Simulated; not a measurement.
# AgCd2Au, PBE: a self-consistent calculation at fixed positions

Program: an electronic-structure code (development build), plane waves with its own PAW datasets. The cell is strained, with displaced atoms. It was generated, and needn't be a real material.

## Input

Lengths are in Å, energies in eV and positions fractional. Keys for the starting density, mixing and convergence are left out.

```yaml
crystal:
  lattice:
    - [-0.001447, 3.409171, 3.404503]
    - [3.407401, 0.002536, 3.400521]
    - [3.432012, 3.429799, -0.022075]
  atoms:
    - { symbol: Ag, position: [0.979064, 0.993264, 0.022092] }
    - { symbol: Cd, position: [0.232933, 0.173919, 0.285192] }
    - { symbol: Cd, position: [0.743806, 0.740529, 0.789205] }
    - { symbol: Au, position: [0.488189, 0.468845, 0.479491] }
kpoints:
  mp_grid: { grid: [5, 5, 5], shift: [0.0, 0.5, 0.0] }
magnetization:
  spin_polarized: false
scf:
  occupations: { method: fermi_dirac }
  lower_state_search: "off"
hamiltonian:
  pseudopotentials: { kind: paw }
  xc: pbe
basis:
  ecutwfc: 420
```

## Result

- Free energy: -37249.1287 eV per cell, -9312.2822 eV per atom (its zero depends on the PAW datasets)
- Energy extrapolated to zero smearing: -37249.1071 eV per cell
- Valence electrons: 78
- k-points at the start of the run: 63
- Spin: not polarised

Electrons near each atom are the smooth valence density's integral over a sphere (radii in Å: Ag 1.40, Cd 1.40, Au 1.40). The spheres may overlap, only waves up to 11 Å⁻¹ are summed, and the values aren't ionic charges.

| Atom | Electrons |
|---|---|
| Ag 1 | 18.02 |
| Cd 2 | 18.75 |
| Cd 3 | 18.74 |
| Au 4 | 17.81 |

Long-wave Fourier components of the smooth valence density, as its integral over the cell times exp(-iG·r), in electrons:

| h k l | d, Å | Re | Im |
|---|---|---|---|
| 0 0 1 | 3.972 | 0.95 | -3.98 |
| 1 0 0 | 3.940 | 1.57 | 0.97 |
| 1 1 1 | 3.938 | -6.16 | -5.85 |
| 0 1 0 | 3.934 | 7.10 | -0.42 |
| 0 1 1 | 3.420 | -2.37 | 1.83 |
| 1 0 1 | 3.418 | -2.23 | 7.20 |
| 1 1 0 | 3.413 | -0.55 | -3.64 |
| 1 1 2 | 2.426 | 40.2 | 0.86 |
| 1 0 -1 | 2.425 | 41.0 | 9.14 |
| 0 1 -1 | 2.422 | 39.0 | 13.2 |
| 1 -1 0 | 2.410 | 41.3 | -4.51 |
| 2 1 1 | 2.409 | 39.7 | 9.82 |
| 1 2 1 | 2.407 | 36.7 | 13.4 |
| 0 1 2 | 2.071 | -2.58 | -4.44 |

This state isn't known to be the ground state.
